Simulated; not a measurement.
# SnPd2Ru, PBE with spin-orbit coupling: a self-consistent calculation at fixed positions

Program: an electronic-structure code (development build), plane waves with its own PAW datasets. The cell is a known structure type with other elements put in, then strained and with its atoms displaced. It was generated, and needn't be a real material.

## Input

Lengths are in Å, energies in eV and positions fractional. Keys for the starting density, mixing and convergence are left out.

```yaml
crystal:
  lattice:
    - [-0.053615, 3.103608, 3.146674]
    - [3.082121, -0.086925, 3.179984]
    - [3.081736, 3.136534, -0.086541]
  atoms:
    - { symbol: Sn, position: [0.959689, 0.998949, 0.964112] }
    - { symbol: Pd, position: [0.2614, 0.23718, 0.22903] }
    - { symbol: Pd, position: [0.70725, 0.729187, 0.766214] }
    - { symbol: Ru, position: [0.518439, 0.547871, 0.451346] }
kpoints:
  mp_grid: { grid: [5, 5, 5], shift: [0.0, 0.5, 0.5] }
magnetization:
  noncollinear: true
  spin_orbit: true
scf:
  occupations: { method: fermi_dirac }
hamiltonian:
  pseudopotentials: { kind: paw_fr }
  xc: pbe
basis:
  ecutwfc: 420
```

## Result

- Free energy: -25855.7148 eV per cell, -6463.9287 eV per atom (its zero depends on the PAW datasets)
- Energy extrapolated to zero smearing: -25855.6406 eV per cell
- Valence electrons: 66
- k-points at the start of the run: 63
- Spin: spinor wavefunctions, with every site's spin moment under 0.01 μB

Electrons near each atom are the smooth valence density's integral over a sphere (radii in Å: Sn 1.40, Pd 1.40, Ru 1.40). The spheres may overlap, only waves up to 11 Å⁻¹ are summed, and the values aren't ionic charges.

| Atom | Electrons |
|---|---|
| Sn 1 | 12.48 |
| Pd 2 | 17.53 |
| Pd 3 | 17.59 |
| Ru 4 | 15.19 |

Long-wave Fourier components of the smooth valence density, as its integral over the cell times exp(-iG·r), in electrons:

| h k l | d, Å | Re | Im |
|---|---|---|---|
| 0 1 0 | 3.693 | -1.99 | 3.34 |
| 0 0 1 | 3.691 | 1.57 | -1.25 |
| 1 0 0 | 3.643 | -6.53 | 3.22 |
| 1 1 1 | 3.561 | -0.81 | 6.02 |
| 1 1 0 | 3.204 | -5.89 | -6.86 |
| 1 0 1 | 3.162 | -6.58 | 3.12 |
| 0 1 1 | 3.108 | -5.55 | -0.90 |
| 0 1 -1 | 2.294 | 29.5 | -3.80 |
| 1 0 -1 | 2.251 | 29.0 | -1.28 |
| 1 -1 0 | 2.236 | 29.6 | 2.59 |
| 1 2 1 | 2.212 | 27.4 | 5.48 |
| 2 1 1 | 2.209 | 26.5 | 7.58 |
| 1 1 2 | 2.197 | 27.4 | 9.03 |
| 1 1 -1 | 1.951 | -3.44 | 3.06 |

This state isn't known to be the ground state.
